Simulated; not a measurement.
# Sn2Au2Mg2Sb, r2SCAN: a self-consistent calculation at fixed positions

Program: an electronic-structure code (development build), plane waves with its own PAW datasets. The cell is a crystal's, with a point defect. It was generated, and needn't be a real material.

## Input

Lengths are in Å, energies in eV and positions fractional. Keys for the starting density, mixing and convergence are left out.

```yaml
crystal:
  lattice:
    - [-3.520012, -0.037392, 3.217948]
    - [3.662461, 0.163023, 3.360398]
    - [0.200415, 6.956318, 0.12563]
  atoms:
    - { symbol: Sn, position: [0.000174, 0.021025, 0.99188] }
    - { symbol: Sn, position: [0.501719, 0.511963, 0.468454] }
    - { symbol: Au, position: [0.048183, 0.487246, 0.230188] }
    - { symbol: Au, position: [0.490603, 0.035212, 0.721774] }
    - { symbol: Mg, position: [0.992917, 0.971947, 0.540218] }
    - { symbol: Mg, position: [0.509284, 0.520909, 0.00535] }
    - { symbol: Sb, position: [0.943254, 0.527278, 0.820358] }
kpoints:
  mp_grid: { grid: [4, 4, 3], shift: [0.0, 0.0, 0.0] }
magnetization:
  spin_polarized: false
scf:
  occupations: { method: fermi_dirac }
  lower_state_search: "off"
hamiltonian:
  pseudopotentials: { kind: paw }
  xc: r2scan
basis:
  ecutwfc: 500
```

## Result

- Free energy: -48755.4676 eV per cell, -6965.0668 eV per atom (its zero depends on the PAW datasets)
- Energy extrapolated to zero smearing: -48755.4131 eV per cell
- Valence electrons: 101
- k-points at the start of the run: 26
- Spin: not polarised

Electrons near each atom are the smooth valence density's integral over a sphere (radii in Å: Sn 1.40, Au 1.40, Mg 1.40, Sb 1.40). The spheres may overlap, only waves up to 11 Å⁻¹ are summed, and the values aren't ionic charges.

| Atom | Electrons |
|---|---|
| Sn 1 | 12.30 |
| Sn 2 | 12.17 |
| Au 3 | 17.91 |
| Au 4 | 17.90 |
| Mg 5 | 8.83 |
| Mg 6 | 9.06 |
| Sb 7 | 13.36 |

Long-wave Fourier components of the smooth valence density, as its integral over the cell times exp(-iG·r), in electrons:

| h k l | d, Å | Re | Im |
|---|---|---|---|
| 0 0 1 | 6.945 | 5.30 | 12.1 |
| 0 1 0 | 4.944 | -12.3 | -0.70 |
| 1 0 0 | 4.751 | 10.3 | -0.46 |
| 0 1 1 | 4.157 | -4.28 | 22.2 |
| 1 0 -1 | 3.942 | 19.6 | 14.9 |
| 0 1 -1 | 3.909 | -4.68 | -23.9 |
| 1 0 1 | 3.901 | 5.84 | -12.4 |
| 1 -1 0 | 3.585 | -0.55 | -2.49 |
| 0 0 2 | 3.472 | 0.04 | 0.16 |
| 1 1 0 | 3.286 | -2.55 | 1.35 |
| 1 -1 -1 | 3.260 | -15.2 | 8.60 |
| 1 -1 1 | 3.116 | 10.1 | -5.95 |
| 1 1 1 | 3.011 | -0.94 | -11.6 |
| 0 1 2 | 2.932 | 3.94 | -9.15 |

This state isn't known to be the ground state.
